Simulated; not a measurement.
# Ba2CaAsO6, r2SCAN: a self-consistent calculation at fixed positions

Program: an electronic-structure code (development build), plane waves with its own PAW datasets. The cell is a known structure type with other elements put in, then strained and with its atoms displaced. It was generated, and needn't be a real material.

## Input

Lengths are in Å, energies in eV and positions fractional. Keys for the starting density, mixing and convergence are left out.

```yaml
crystal:
  lattice:
    - [-0.013764, 4.23033, 4.222226]
    - [4.228761, -0.012043, 4.220505]
    - [4.214474, 4.214321, 0.002244]
  atoms:
    - { symbol: Ba, position: [0.285409, 0.222075, 0.217039] }
    - { symbol: Ba, position: [0.77995, 0.757433, 0.715695] }
    - { symbol: Ca, position: [0.008924, 0.992452, 0.008268] }
    - { symbol: As, position: [0.489264, 0.489281, 0.525556] }
    - { symbol: O, position: [0.731369, 0.288042, 0.23506] }
    - { symbol: O, position: [0.224628, 0.778656, 0.26707] }
    - { symbol: O, position: [0.260967, 0.745183, 0.766201] }
    - { symbol: O, position: [0.739004, 0.299231, 0.700081] }
    - { symbol: O, position: [0.2953, 0.257155, 0.719043] }
    - { symbol: O, position: [0.794056, 0.714793, 0.201554] }
kpoints:
  mp_grid: { grid: [4, 4, 4], shift: [0.0, 0.0, 0.5] }
magnetization:
  spin_polarized: false
scf:
  occupations: { method: fermi_dirac, width: 0.081 }
  lower_state_search: "off"
hamiltonian:
  pseudopotentials: { kind: paw }
  xc: r2scan
total_charge: -2
basis:
  ecutwfc: 500
```

## Result

- Free energy: -22014.3758 eV per cell, -2201.4376 eV per atom (its zero depends on the PAW datasets)
- Energy extrapolated to zero smearing: -22014.3388 eV per cell
- Valence electrons: 83
- k-points at the start of the run: 32
- Spin: not polarised

Electrons near each atom are the smooth valence density's integral over a sphere (radii in Å: Ba 1.40, Ca 1.40, As 1.40, O 0.95). The spheres may overlap, only waves up to 11 Å⁻¹ are summed, and the values aren't ionic charges.

| Atom | Electrons |
|---|---|
| Ba 1 | 7.43 |
| Ba 2 | 7.44 |
| Ca 3 | 9.29 |
| As 4 | 14.98 |
| O 5 | 5.69 |
| O 6 | 5.73 |
| O 7 | 5.71 |
| O 8 | 5.78 |
| O 9 | 5.79 |
| O 10 | 5.68 |

Long-wave Fourier components of the smooth valence density, as its integral over the cell times exp(-iG·r), in electrons:

| h k l | d, Å | Re | Im |
|---|---|---|---|
| 1 0 0 | 4.891 | -5.39 | -1.11 |
| 0 1 0 | 4.889 | -6.89 | 0.03 |
| 1 1 1 | 4.870 | -8.41 | -0.35 |
| 0 0 1 | 4.867 | -5.13 | 1.25 |
| 0 1 1 | 4.228 | 18.1 | -0.98 |
| 1 0 1 | 4.228 | 18.8 | -4.29 |
| 1 1 0 | 4.220 | 18.8 | 2.80 |
| 1 -1 0 | 3.000 | 13.1 | -10.0 |
| 2 1 1 | 2.988 | 13.3 | -0.50 |
| 1 2 1 | 2.987 | 13.3 | -0.87 |
| 1 0 -1 | 2.987 | 13.3 | 3.95 |
| 0 1 -1 | 2.986 | 13.5 | 5.27 |
| 1 1 2 | 2.980 | 12.5 | 2.27 |
| 2 0 1 | 2.555 | -5.65 | -0.31 |

This state isn't known to be the ground state.
